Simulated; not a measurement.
# Cl2Rb2F8, a composed functional: a self-consistent calculation at fixed positions

Program: an electronic-structure code (development build), plane waves with its own PAW datasets. The cell is a known structure type with other elements put in, at an estimated volume. It was generated, and needn't be a real material. It carries a charge of +1 e.

## Input

Lengths are in Å, energies in eV and positions fractional. Keys for the starting density, mixing and convergence are left out.

```yaml
crystal:
  lattice:
    - [0.0, 6.153066, 0.0]
    - [6.153066, 0.0, 0.0]
    - [3.076533, 3.076533, -5.600042]
  atoms:
    - { symbol: Cl, position: [0.5, 0.0, 0.0] }
    - { symbol: Cl, position: [0.0, 0.5, 0.0] }
    - { symbol: Rb, position: [0.25, 0.25, 0.5] }
    - { symbol: Rb, position: [0.75, 0.75, 0.5] }
    - { symbol: F, position: [0.7667, 0.2667, 0.7668] }
    - { symbol: F, position: [0.2667, 0.4665, 0.7668] }
    - { symbol: F, position: [0.4665, 0.9665, 0.7668] }
    - { symbol: F, position: [0.9665, 0.7667, 0.7668] }
    - { symbol: F, position: [0.7333, 0.5335, 0.2332] }
    - { symbol: F, position: [0.2333, 0.7333, 0.2332] }
    - { symbol: F, position: [0.0335, 0.2333, 0.2332] }
    - { symbol: F, position: [0.5335, 0.0335, 0.2332] }
kpoints:
  mp_grid: { grid: [4, 4, 3], shift: [0.0, 0.0, 0.5] }
magnetization:
  spin_polarized: false
scf:
  occupations: { method: fermi_dirac, width: 0.0257 }
  lower_state_search: "off"
hamiltonian:
  pseudopotentials: { kind: paw }
  xc:
    exchange: { pbe: { weight: 1.0, kappa: 0.545, mu: 0.2666 } }
    correlation: lyp
total_charge: 1
basis:
  ecutwfc: 420
```

## Result

- Free energy: -15228.7078 eV per cell, -1269.0590 eV per atom (its zero depends on the PAW datasets)
- Energy extrapolated to zero smearing: -15228.6860 eV per cell
- Valence electrons: 87
- k-points at the start of the run: 17
- Spin: not polarised

Electrons near each atom are the smooth valence density's integral over a sphere (radii in Å: Cl 1.28, Rb 1.40, F 0.96). The spheres may overlap, only waves up to 11 Å⁻¹ are summed, and the values aren't ionic charges.

| Atom | Electrons |
|---|---|
| Cl 1 | 6.26 |
| Cl 2 | 6.26 |
| Rb 3 | 7.44 |
| Rb 4 | 7.44 |
| F 5 | 6.58 |
| F 6 | 6.58 |
| F 7 | 6.58 |
| F 8 | 6.58 |
| F 9 | 6.58 |
| F 10 | 6.58 |
| F 11 | 6.58 |
| F 12 | 6.58 |

Long-wave Fourier components of the smooth valence density, as the integral over the cell of the density times exp(-iG·r), in electrons:

| h k l | d, Å | Re | Im |
|---|---|---|---|
| 0 0 1 | 5.600 | 2.34 | 0.00 |
| 1 1 1 | 4.351 | -14.3 | 0.00 |
| 1 -1 0 | 4.351 | -14.3 | 0.00 |
| 1 1 0 | 3.436 | -18.7 | 0.00 |
| 1 1 2 | 3.436 | -18.7 | 0.00 |
| 1 -1 1 | 3.436 | -18.7 | 0.00 |
| 1 -1 -1 | 3.436 | -18.7 | 0.00 |
| 0 2 1 | 3.076 | 1.45 | 0.00 |
| 2 0 1 | 3.076 | 1.45 | 0.00 |
| 0 0 2 | 2.800 | -27.3 | 0.00 |
| 0 2 0 | 2.696 | -3.46 | 0.00 |
| 0 2 2 | 2.696 | -3.46 | 0.00 |
| 2 0 0 | 2.696 | -3.46 | 0.00 |
| 2 0 2 | 2.696 | -3.46 | 0.00 |

This state isn't known to be the ground state.
